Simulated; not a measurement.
# Mn4Ga4N8, PBEsol: a self-consistent calculation at fixed positions

Program: an electronic-structure code (development build), plane waves with its own PAW datasets. The cell is a known structure type with other elements put in, at an estimated volume. It was generated, and needn't be a real material.

## Input

Lengths are in Å, energies in eV and positions fractional. Keys for the starting density, mixing and convergence are left out.

```yaml
crystal:
  lattice:
    - [5.359823, 0.0, 0.0]
    - [0.0, 6.649735, 0.0]
    - [0.0, 0.0, 5.178031]
  atoms:
    - { symbol: Mn, position: [0.072, 0.628, 0.995] }
    - { symbol: Mn, position: [0.928, 0.372, 0.495] }
    - { symbol: Mn, position: [0.428, 0.128, 0.495] }
    - { symbol: Mn, position: [0.572, 0.872, 0.995] }
    - { symbol: Ga, position: [0.071, 0.13, 0.0] }
    - { symbol: Ga, position: [0.929, 0.87, 0.5] }
    - { symbol: Ga, position: [0.429, 0.63, 0.5] }
    - { symbol: Ga, position: [0.571, 0.37, 0.0] }
    - { symbol: "N", position: [0.055, 0.082, 0.351] }
    - { symbol: "N", position: [0.945, 0.918, 0.851] }
    - { symbol: "N", position: [0.445, 0.582, 0.851] }
    - { symbol: "N", position: [0.555, 0.418, 0.351] }
    - { symbol: "N", position: [0.102, 0.655, 0.41] }
    - { symbol: "N", position: [0.898, 0.345, 0.91] }
    - { symbol: "N", position: [0.398, 0.155, 0.91] }
    - { symbol: "N", position: [0.602, 0.845, 0.41] }
kpoints:
  mp_grid: { grid: [4, 3, 4], shift: [0.0, 0.5, 0.0] }
magnetization:
  spin_polarized: false
scf:
  occupations: { method: fermi_dirac }
  lower_state_search: "off"
hamiltonian:
  pseudopotentials: { kind: paw }
  xc: pbesol
basis:
  ecutwfc: 420
```

## Result

- Free energy: -33467.0616 eV per cell, -2091.6914 eV per atom (its zero depends on the PAW datasets)
- Energy extrapolated to zero smearing: -33466.6700 eV per cell
- Valence electrons: 152
- k-points at the start of the run: 18
- Spin: not polarised

Electrons near each atom are the smooth valence density's integral over a sphere (radii in Å: Mn 1.40, Ga 1.40, N 1.02). The spheres may overlap, only waves up to 11 Å⁻¹ are summed, and the values aren't ionic charges.

| Atom | Electrons |
|---|---|
| Mn 1 | 14.35 |
| Mn 2 | 14.35 |
| Mn 3 | 14.35 |
| Mn 4 | 14.35 |
| Ga 5 | 14.07 |
| Ga 6 | 14.07 |
| Ga 7 | 14.07 |
| Ga 8 | 14.07 |
| N 9 | 4.99 |
| N 10 | 4.99 |
| N 11 | 4.99 |
| N 12 | 4.99 |
| N 13 | 5.00 |
| N 14 | 5.00 |
| N 15 | 5.00 |
| N 16 | 5.00 |

Long-wave Fourier components of the smooth valence density, as its integral over the cell times exp(-iG·r), in electrons:

| h k l | d, Å | Re | Im |
|---|---|---|---|
| 1 1 0 | 4.173 | 1.80 | 0.00 |
| 1 -1 0 | 4.173 | 1.80 | 0.00 |
| 0 1 1 | 4.085 | -0.27 | -2.36 |
| 0 1 -1 | 4.085 | 0.27 | -2.36 |
| 0 2 0 | 3.325 | -1.88 | 0.00 |
| 1 1 1 | 3.249 | -1.27 | 0.39 |
| 1 1 -1 | 3.249 | 1.27 | 0.39 |
| 1 -1 1 | 3.249 | -1.27 | 0.39 |
| 1 -1 -1 | 3.249 | 1.27 | 0.39 |
| 1 2 0 | 2.825 | -43.6 | 0.00 |
| 1 -2 0 | 2.825 | 43.6 | 0.00 |
| 2 0 0 | 2.680 | 58.1 | 0.00 |
| 0 0 2 | 2.589 | 72.2 | 24.7 |
| 2 1 0 | 2.486 | 7.66 | 0.00 |

This state isn't known to be the ground state.
